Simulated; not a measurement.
# Pd3Sr3Sn3, PBE: a self-consistent calculation at fixed positions

Program: an electronic-structure code (development build), plane waves with its own PAW datasets. The cell is a known structure type with other elements put in, then strained and with its atoms displaced. It was generated, and needn't be a real material.

## Input

Lengths are in Å, energies in eV and positions fractional. Keys for the starting density, mixing and convergence are left out.

```yaml
crystal:
  lattice:
    - [7.852804, 0.031679, 0.062897]
    - [-3.898967, 6.73825, -0.133326]
    - [0.031132, -0.058227, 3.81615]
  atoms:
    - { symbol: Pd, position: [0.330721, 0.68197, 0.989246] }
    - { symbol: Pd, position: [0.675499, 0.340284, 0.01471] }
    - { symbol: Sr, position: [0.587643, 0.945427, 0.536402] }
    - { symbol: Sr, position: [0.344417, 0.370555, 0.47675] }
    - { symbol: Sr, position: [0.997054, 0.598184, 0.542149] }
    - { symbol: Sn, position: [0.243112, 0.986219, 0.977296] }
    - { symbol: Sn, position: [0.715481, 0.694129, 0.953239] }
    - { symbol: Sn, position: [0.995209, 0.230082, 0.059644] }
    - { symbol: Pd, position: [0.016085, 0.002537, 0.504155] }
kpoints:
  mp_grid: { grid: [3, 3, 5], shift: [0.0, 0.5, 0.0] }
magnetization:
  spin_polarized: false
scf:
  occupations: { method: gaussian, width: 0.2052 }
  lower_state_search: "off"
hamiltonian:
  pseudopotentials: { kind: paw }
  xc: pbe
basis:
  ecutwfc: 420
```

## Result

- Free energy: -49627.6106 eV per cell, -5514.1790 eV per atom (its zero depends on the PAW datasets)
- Energy extrapolated to zero smearing: -49627.5581 eV per cell
- Valence electrons: 126
- k-points at the start of the run: 23
- Spin: not polarised

Electrons near each atom are the smooth valence density's integral over a sphere (radii in Å: Pd 1.40, Sr 1.40, Sn 1.40). The spheres may overlap, only waves up to 11 Å⁻¹ are summed, and the values aren't ionic charges.

| Atom | Electrons |
|---|---|
| Pd 1 | 17.40 |
| Pd 2 | 17.27 |
| Sr 3 | 8.22 |
| Sr 4 | 8.26 |
| Sr 5 | 8.23 |
| Sn 6 | 12.40 |
| Sn 7 | 12.35 |
| Sn 8 | 12.41 |
| Pd 9 | 17.55 |

Long-wave Fourier components of the smooth valence density, as its integral over the cell times exp(-iG·r), in electrons:

| h k l | d, Å | Re | Im |
|---|---|---|---|
| 1 0 0 | 6.813 | 7.76 | -3.64 |
| 1 -1 0 | 6.763 | 7.38 | -1.14 |
| 0 1 0 | 6.752 | 5.70 | 2.77 |
| 2 -1 0 | 3.926 | 24.5 | 2.77 |
| 1 1 0 | 3.919 | 23.5 | -18.5 |
| 1 -2 0 | 3.891 | 20.6 | 1.17 |
| 0 0 1 | 3.814 | 24.4 | 2.71 |
| 2 0 0 | 3.406 | -4.34 | -5.69 |
| 2 -2 0 | 3.381 | -1.08 | -1.43 |
| 0 2 0 | 3.376 | -2.27 | -1.29 |
| 0 1 -1 | 3.365 | -5.62 | -0.33 |
| 1 -1 1 | 3.365 | -12.4 | -3.10 |
| 1 0 -1 | 3.330 | -14.8 | 5.30 |
| 1 0 1 | 3.327 | -16.0 | 0.20 |

This state isn't known to be the ground state.
